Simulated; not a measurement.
# Pd4Ca2CsP3Zn4, PBEsol: a self-consistent calculation at fixed positions

Program: an electronic-structure code (development build), plane waves with its own PAW datasets. The cell is a stack of two films. It was generated, and needn't be a real material.

## Input

Lengths are in Å, energies in eV and positions fractional. Keys for the starting density, mixing and convergence are left out.

```yaml
crystal:
  lattice:
    - [3.906481, -0.090449, -0.007094]
    - [-0.090449, 3.919365, -0.02621]
    - [-0.035231, -0.130165, 20.153247]
  atoms:
    - { symbol: Pd, position: [0.93115, 0.458103, 0.164451] }
    - { symbol: Pd, position: [0.475588, 0.000453, 0.417598] }
    - { symbol: Pd, position: [0.476735, 0.055356, 0.178181] }
    - { symbol: Pd, position: [0.945289, 0.494043, 0.41848] }
    - { symbol: Ca, position: [0.943609, 0.00873, 0.055259] }
    - { symbol: Ca, position: [0.514254, 0.516432, 0.304951] }
    - { symbol: Cs, position: [0.387073, 0.72657, 0.622074] }
    - { symbol: P, position: [0.917892, 0.231908, 0.524797] }
    - { symbol: P, position: [0.944208, 0.222589, 0.737731] }
    - { symbol: P, position: [0.471807, 0.703315, 0.873445] }
    - { symbol: Zn, position: [0.468127, 0.247797, 0.953535] }
    - { symbol: Zn, position: [0.987833, 0.736947, 0.946183] }
    - { symbol: Zn, position: [0.43398, 0.21635, 0.805948] }
    - { symbol: Zn, position: [0.956972, 0.801331, 0.797667] }
kpoints:
  mp_grid: { grid: [5, 5, 1], shift: [0.0, 0.5, 0.5] }
magnetization:
  spin_polarized: false
scf:
  occupations: { method: cold, width: 0.1605 }
  lower_state_search: "off"
hamiltonian:
  pseudopotentials: { kind: paw }
  xc: pbesol
basis:
  ecutwfc: 420
```

## Result

- Free energy: -52142.2946 eV per cell, -3724.4496 eV per atom (its zero depends on the PAW datasets)
- Energy extrapolated to zero smearing: -52142.2922 eV per cell
- Valence electrons: 164
- k-points at the start of the run: 13
- Spin: not polarised

Electrons near each atom are the smooth valence density's integral over a sphere (radii in Å: Pd 1.40, Ca 1.40, Cs 1.40, P 1.39, Zn 1.40). The spheres may overlap, only waves up to 11 Å⁻¹ are summed, and the values aren't ionic charges.

| Atom | Electrons |
|---|---|
| Pd 1 | 17.26 |
| Pd 2 | 17.12 |
| Pd 3 | 17.25 |
| Pd 4 | 17.25 |
| Ca 5 | 8.58 |
| Ca 6 | 8.41 |
| Cs 7 | 6.71 |
| P 8 | 4.12 |
| P 9 | 4.79 |
| P 10 | 4.85 |
| Zn 11 | 11.31 |
| Zn 12 | 11.44 |
| Zn 13 | 11.68 |
| Zn 14 | 11.76 |

Long-wave Fourier components of the smooth valence density, as its integral over the cell times exp(-iG·r), in electrons:

| h k l | d, Å | Re | Im |
|---|---|---|---|
| 0 0 1 | 20.152 | 13.9 | -16.4 |
| 0 0 2 | 10.076 | -0.79 | 22.8 |
| 0 0 3 | 6.717 | -27.9 | -21.7 |
| 0 0 4 | 5.038 | -14.7 | 37.9 |
| 0 0 5 | 4.030 | 50.5 | 18.6 |
| 0 1 0 | 3.916 | 3.46 | -7.25 |
| 1 0 0 | 3.903 | -2.71 | 5.66 |
| 0 1 -1 | 3.854 | 17.1 | -10.9 |
| 1 0 -1 | 3.835 | -1.39 | -5.22 |
| 0 1 1 | 3.834 | -1.15 | 4.41 |
| 1 0 1 | 3.829 | 15.4 | 6.33 |
| 0 1 -2 | 3.667 | 9.58 | 7.23 |
| 1 0 -2 | 3.645 | 7.89 | 10.1 |
| 1 0 2 | 3.635 | 12.3 | -7.83 |

This state isn't known to be the ground state.
